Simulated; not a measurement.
# Ag2Se4Al2, r2SCAN: a self-consistent calculation at fixed positions

Program: an electronic-structure code (development build), plane waves with its own PAW datasets. The cell is strained, with displaced atoms. It was generated, and needn't be a real material.

## Input

Lengths are in Å, energies in eV and positions fractional. Keys for the starting density, mixing and convergence are left out.

```yaml
crystal:
  lattice:
    - [-0.004096, 5.843641, -0.008361]
    - [5.899367, -0.004096, 0.005819]
    - [2.942384, 2.927318, -5.31052]
  atoms:
    - { symbol: Ag, position: [0.913341, 0.979897, 0.057329] }
    - { symbol: Ag, position: [0.779894, 0.238215, 0.506613] }
    - { symbol: Se, position: [0.32722, 0.439633, 0.795735] }
    - { symbol: Se, position: [0.552423, 0.158034, 0.290466] }
    - { symbol: Se, position: [0.926231, 0.869847, 0.714312] }
    - { symbol: Se, position: [0.132897, 0.624793, 0.275721] }
    - { symbol: Al, position: [0.513699, 0.537308, 0.962319] }
    - { symbol: Al, position: [0.285641, 0.696462, 0.519801] }
kpoints:
  mp_grid: { grid: [4, 4, 4], shift: [0.5, 0.5, 0.5] }
magnetization:
  spin_polarized: false
scf:
  occupations: { method: fermi_dirac }
  lower_state_search: "off"
hamiltonian:
  pseudopotentials: { kind: paw }
  xc: r2scan
basis:
  ecutwfc: 500
```

## Result

- Free energy: -38203.9831 eV per cell, -4775.4979 eV per atom (its zero depends on the PAW datasets)
- Energy extrapolated to zero smearing: -38203.9831 eV per cell
- Valence electrons: 108
- k-points at the start of the run: 32
- Spin: not polarised

Electrons near each atom are the smooth valence density's integral over a sphere (radii in Å: Ag 1.40, Se 1.40, Al 1.40). The spheres may overlap, only waves up to 11 Å⁻¹ are summed, and the values aren't ionic charges.

| Atom | Electrons |
|---|---|
| Ag 1 | 18.04 |
| Ag 2 | 18.21 |
| Se 3 | 15.59 |
| Se 4 | 15.22 |
| Se 5 | 15.28 |
| Se 6 | 15.27 |
| Al 7 | 2.39 |
| Al 8 | 2.85 |

Long-wave Fourier components of the smooth valence density, as the integral over the cell of the density times exp(-iG·r), in electrons:

| h k l | d, Å | Re | Im |
|---|---|---|---|
| 0 0 1 | 5.309 | -5.98 | -4.84 |
| 0 1 0 | 5.161 | 9.72 | -9.17 |
| 0 1 1 | 5.153 | 1.43 | 7.84 |
| 1 0 1 | 5.126 | 8.42 | -6.56 |
| 1 0 0 | 5.113 | 17.2 | 11.2 |
| 1 -1 0 | 4.154 | -1.78 | 7.46 |
| 1 1 1 | 4.149 | 0.13 | 9.92 |
| 1 -1 1 | 3.277 | 21.8 | 40.5 |
| 1 1 2 | 3.270 | 15.1 | -45.5 |
| 1 1 0 | 3.268 | 27.3 | 52.0 |
| 1 -1 -1 | 3.267 | 37.5 | -28.2 |
| 0 1 -1 | 3.038 | 10.1 | 17.3 |
| 0 1 2 | 3.033 | 21.7 | -31.1 |
| 1 0 2 | 3.031 | 21.2 | 8.27 |

This state isn't known to be the ground state.
